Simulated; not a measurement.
# YbBr2, r2SCAN with spin-orbit coupling: a self-consistent calculation at fixed positions

Program: an electronic-structure code (development build), plane waves with its own PAW datasets. The cell is a known structure type with other elements put in, then strained and with its atoms displaced. It was generated, and needn't be a real material.

## Input

Lengths are in Å, energies in eV and positions fractional. Keys for the starting density, mixing and convergence are left out.

```yaml
crystal:
  lattice:
    - [0.077818, 3.399335, 3.454271]
    - [3.586863, -0.022558, 3.554646]
    - [3.684571, 3.597418, -0.120265]
  atoms:
    - { symbol: Yb, position: [0.029569, 0.961658, 0.001537] }
    - { symbol: Br, position: [0.217473, 0.308916, 0.254141] }
    - { symbol: Br, position: [0.72928, 0.725764, 0.779446] }
kpoints:
  mp_grid: { grid: [5, 5, 4], shift: [0.5, 0.5, 0.5] }
magnetization:
  noncollinear: true
  spin_orbit: true
scf:
  occupations: { method: fermi_dirac, width: 0.0496 }
hamiltonian:
  pseudopotentials: { kind: paw_fr }
  xc: r2scan
basis:
  ecutwfc: 500
```

## Result

- Free energy: -19366.5985 eV per cell, -6455.5328 eV per atom (its zero depends on the PAW datasets)
- Energy extrapolated to zero smearing: -19366.5982 eV per cell
- Valence electrons: 38
- k-points at the start of the run: 50
- Spin: spinor wavefunctions, with every site's spin moment under 0.01 μB

Electrons near each atom are the smooth valence density's integral over a sphere (radii in Å: Yb 1.40, Br 1.40). The spheres may overlap, only waves up to 11 Å⁻¹ are summed, and the values aren't ionic charges.

| Atom | Electrons |
|---|---|
| Yb 1 | 22.03 |
| Br 2 | 6.20 |
| Br 3 | 6.20 |

Long-wave Fourier components of the smooth valence density, as the integral over the cell of the density times exp(-iG·r), in electrons:

| h k l | d, Å | Re | Im |
|---|---|---|---|
| 0 0 1 | 4.267 | 20.1 | -0.27 |
| 0 1 0 | 4.114 | 16.2 | 4.82 |
| 1 1 1 | 4.077 | 20.3 | 0.81 |
| 1 0 0 | 3.959 | 18.8 | -3.43 |
| 0 1 1 | 3.594 | 10.2 | 5.83 |
| 1 1 0 | 3.559 | 10.6 | 0.57 |
| 1 0 1 | 3.501 | 10.2 | -3.98 |
| 0 1 -1 | 2.578 | 18.5 | 3.71 |
| 1 1 2 | 2.572 | 19.1 | -0.08 |
| 1 0 -1 | 2.533 | 18.4 | -1.55 |
| 1 2 1 | 2.525 | 17.7 | 3.63 |
| 1 -1 0 | 2.448 | 16.4 | -5.05 |
| 2 1 1 | 2.422 | 17.6 | -1.60 |
| 0 1 2 | 2.205 | 13.2 | 2.85 |

This state isn't known to be the ground state.
